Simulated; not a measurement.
# Pt4K4, PBE: a self-consistent calculation at fixed positions

Program: an electronic-structure code (development build), plane waves with its own PAW datasets. The cell is a known structure type with other elements put in, at an estimated volume. It was generated, and needn't be a real material.

## Input

Lengths are in Å, energies in eV and positions fractional. Keys for the starting density, mixing and convergence are left out.

```yaml
crystal:
  lattice:
    - [6.126419, 0.0, 0.0]
    - [-0.305903, 6.277014, 0.0]
    - [-1.350025, -1.885859, 6.139918]
  atoms:
    - { symbol: Pt, position: [0.198, 0.101, 0.286] }
    - { symbol: Pt, position: [0.802, 0.899, 0.714] }
    - { symbol: K, position: [0.675, 0.794, 0.166] }
    - { symbol: K, position: [0.325, 0.206, 0.834] }
    - { symbol: Pt, position: [0.877, 0.303, 0.049] }
    - { symbol: Pt, position: [0.123, 0.697, 0.951] }
    - { symbol: K, position: [0.281, 0.653, 0.489] }
    - { symbol: K, position: [0.719, 0.347, 0.511] }
kpoints:
  mp_grid: { grid: [3, 3, 3], shift: [0.5, 0.0, 0.5] }
magnetization:
  spin_polarized: false
scf:
  occupations: { method: fermi_dirac, width: 0.0208 }
  lower_state_search: "off"
hamiltonian:
  pseudopotentials: { kind: paw }
  xc: pbe
basis:
  ecutwfc: 420
```

## Result

- Free energy: -56240.8601 eV per cell, -7030.1075 eV per atom (its zero depends on the PAW datasets)
- Energy extrapolated to zero smearing: -56240.8497 eV per cell
- Valence electrons: 108
- k-points at the start of the run: 14
- Spin: not polarised

Electrons near each atom are the smooth valence density's integral over a sphere (radii in Å: Pt 1.40, K 1.40). The spheres may overlap, only waves up to 11 Å⁻¹ are summed, and the values aren't ionic charges.

| Atom | Electrons |
|---|---|
| Pt 1 | 16.76 |
| Pt 2 | 16.76 |
| K 3 | 7.86 |
| K 4 | 7.86 |
| Pt 5 | 16.73 |
| Pt 6 | 16.73 |
| K 7 | 7.87 |
| K 8 | 7.87 |

Long-wave Fourier components of the smooth valence density, as its integral over the cell times exp(-iG·r), in electrons:

| h k l | d, Å | Re | Im |
|---|---|---|---|
| 0 0 1 | 6.140 | 15.8 | 0.00 |
| 0 1 0 | 6.000 | 10.8 | 0.00 |
| 1 0 0 | 5.957 | 23.2 | 0.00 |
| 0 1 -1 | 5.106 | 8.65 | 0.00 |
| 1 0 -1 | 4.867 | 28.9 | 0.00 |
| 1 -1 0 | 4.487 | -1.55 | 0.00 |
| 1 1 -1 | 4.071 | 29.6 | 0.00 |
| 1 1 0 | 4.008 | 2.31 | 0.00 |
| 1 0 1 | 3.858 | 5.39 | 0.00 |
| 0 1 1 | 3.773 | -16.3 | 0.00 |
| 1 -1 1 | 3.708 | -17.5 | 0.00 |
| 1 -1 -1 | 3.543 | -10.3 | 0.00 |
| 0 1 -2 | 3.131 | -30.8 | 0.00 |
| 0 2 -1 | 3.075 | -6.61 | 0.00 |

This state isn't known to be the ground state.
